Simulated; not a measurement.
# Mn2S4K4, r2SCAN: a self-consistent calculation at fixed positions

Program: an electronic-structure code (development build), plane waves with its own PAW datasets. The cell is a slab in vacuum. It was generated, and needn't be a real material.

## Input

Lengths are in Å, energies in eV and positions fractional. Keys for the starting density, mixing and convergence are left out.

```yaml
crystal:
  lattice:
    - [9.142967, 0.0, 0.0]
    - [0.540157, 7.761371, 0.0]
    - [0.0, 0.0, 12.324186]
  atoms:
    - { symbol: Mn, position: [0.092758, 0.963571, 0.033061] }
    - { symbol: Mn, position: [0.330159, 0.783267, 0.196623] }
    - { symbol: S, position: [0.502501, 0.652303, 0.162538] }
    - { symbol: S, position: [0.853783, 0.106601, 0.074725] }
    - { symbol: S, position: [0.280271, 0.092597, 0.098467] }
    - { symbol: S, position: [0.088725, 0.689457, 0.098304] }
    - { symbol: K, position: [0.534128, 0.029569, 0.230925] }
    - { symbol: K, position: [0.256307, 0.396139, 0.294956] }
    - { symbol: K, position: [0.827097, 0.485067, 0.224969] }
    - { symbol: K, position: [0.95347, 0.988032, 0.300983] }
kpoints:
  mp_grid: { grid: [2, 3, 1], shift: [0.0, 0.0, 0.0] }
magnetization:
  spin_polarized: false
scf:
  occupations: { method: fermi_dirac }
  lower_state_search: "off"
hamiltonian:
  pseudopotentials: { kind: paw }
  xc: r2scan
basis:
  ecutwfc: 500
```

## Result

- Free energy: -17599.7623 eV per cell, -1759.9762 eV per atom (its zero depends on the PAW datasets)
- Energy extrapolated to zero smearing: -17599.5648 eV per cell
- Valence electrons: 90
- k-points at the start of the run: 4
- Spin: not polarised

Electrons near each atom are the smooth valence density's integral over a sphere (radii in Å: Mn 1.40, S 1.32, K 1.40). The spheres may overlap, only waves up to 11 Å⁻¹ are summed, and the values aren't ionic charges.

| Atom | Electrons |
|---|---|
| Mn 1 | 14.32 |
| Mn 2 | 14.76 |
| S 3 | 5.70 |
| S 4 | 5.15 |
| S 5 | 5.29 |
| S 6 | 5.21 |
| K 7 | 7.89 |
| K 8 | 7.80 |
| K 9 | 7.80 |
| K 10 | 7.82 |

Long-wave Fourier components of the smooth valence density, as its integral over the cell times exp(-iG·r), in electrons:

| h k l | d, Å | Re | Im |
|---|---|---|---|
| 0 0 1 | 12.324 | 34.6 | -64.1 |
| 1 0 0 | 9.121 | 9.74 | -21.2 |
| 0 1 0 | 7.761 | 21.8 | 13.8 |
| 1 0 1 | 7.332 | -3.19 | -9.13 |
| 1 0 -1 | 7.332 | 22.4 | -13.5 |
| 0 1 1 | 6.567 | 27.8 | 1.37 |
| 0 1 -1 | 6.567 | 6.24 | 16.5 |
| 0 0 2 | 6.162 | -21.0 | -27.9 |
| 1 1 0 | 6.125 | 21.1 | -10.4 |
| 1 -1 0 | 5.718 | -2.68 | -2.67 |
| 1 1 1 | 5.485 | 9.57 | -18.4 |
| 1 1 -1 | 5.485 | 23.6 | -1.87 |
| 1 -1 1 | 5.187 | 3.63 | -1.53 |
| 1 -1 -1 | 5.187 | -4.48 | -19.0 |

This state isn't known to be the ground state.
